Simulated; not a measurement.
# NiZn, PBE0: a self-consistent calculation at fixed positions

Program: an electronic-structure code (development build), plane waves with its own PAW datasets. The cell is a known structure type with other elements put in, then strained and with its atoms displaced. It was generated, and needn't be a real material.

## Input

Lengths are in Å, energies in eV and positions fractional. Keys for the starting density, mixing and convergence are left out.

```yaml
crystal:
  lattice:
    - [2.906079, 0.077856, -0.05236]
    - [0.077856, 2.939511, -0.012347]
    - [-0.05236, -0.012347, 2.875094]
  atoms:
    - { symbol: Ni, position: [0.960414, 0.031069, 0.968501] }
    - { symbol: Zn, position: [0.515377, 0.513809, 0.507752] }
kpoints:
  mp_grid: { grid: [4, 4, 4], shift: [0, 0, 0] }
magnetization:
  spin_polarized: false
scf:
  occupations: { method: fermi_dirac }
hamiltonian:
  pseudopotentials: { kind: paw }
  xc: pbe0
basis:
  ecutwfc: 420
```

## Result

The hybrid ran on the mesh above. Its free energy and density were then corrected to a 6×6×6 mesh, by adding the change that a PBE run showed between the two meshes.

- Free energy: -9157.0567 eV per cell, -4578.5284 eV per atom (its zero depends on the PAW datasets)
- Valence electrons: 30
- k-points at the start of the run: 36
- Spin: not polarised

Electrons near each atom are the smooth valence density's integral over a sphere (radii in Å: Ni 1.38, Zn 1.40). The spheres may overlap, only waves up to 11 Å⁻¹ are summed, and the values aren't ionic charges.

| Atom | Electrons |
|---|---|
| Ni 1 | 17.79 |
| Zn 2 | 11.59 |

Long-wave Fourier components of the smooth valence density, as its integral over the cell times exp(-iG·r), in electrons:

| h k l | d, Å | Re | Im |
|---|---|---|---|
| 0 1 0 | 2.936 | 4.97 | -1.92 |
| 1 0 0 | 2.902 | 4.78 | 4.15 |
| 0 0 1 | 2.874 | 4.90 | 3.06 |
| 1 1 0 | 2.121 | 17.6 | -0.63 |
| 1 0 -1 | 2.079 | 17.5 | 0.24 |
| 0 1 -1 | 2.061 | 16.5 | -4.38 |
| 0 1 1 | 2.047 | 17.2 | -0.85 |
| 1 -1 0 | 2.011 | 15.9 | 4.48 |
| 1 0 1 | 2.006 | 15.9 | 3.64 |
| 1 1 -1 | 1.733 | 3.55 | -0.57 |
| 1 1 1 | 1.681 | 3.35 | 3.50 |
| 1 -1 -1 | 1.663 | 3.18 | 1.95 |
| 1 -1 1 | 1.633 | 1.64 | 5.52 |
| 0 2 0 | 1.468 | 11.8 | -3.74 |

This state isn't known to be the ground state.
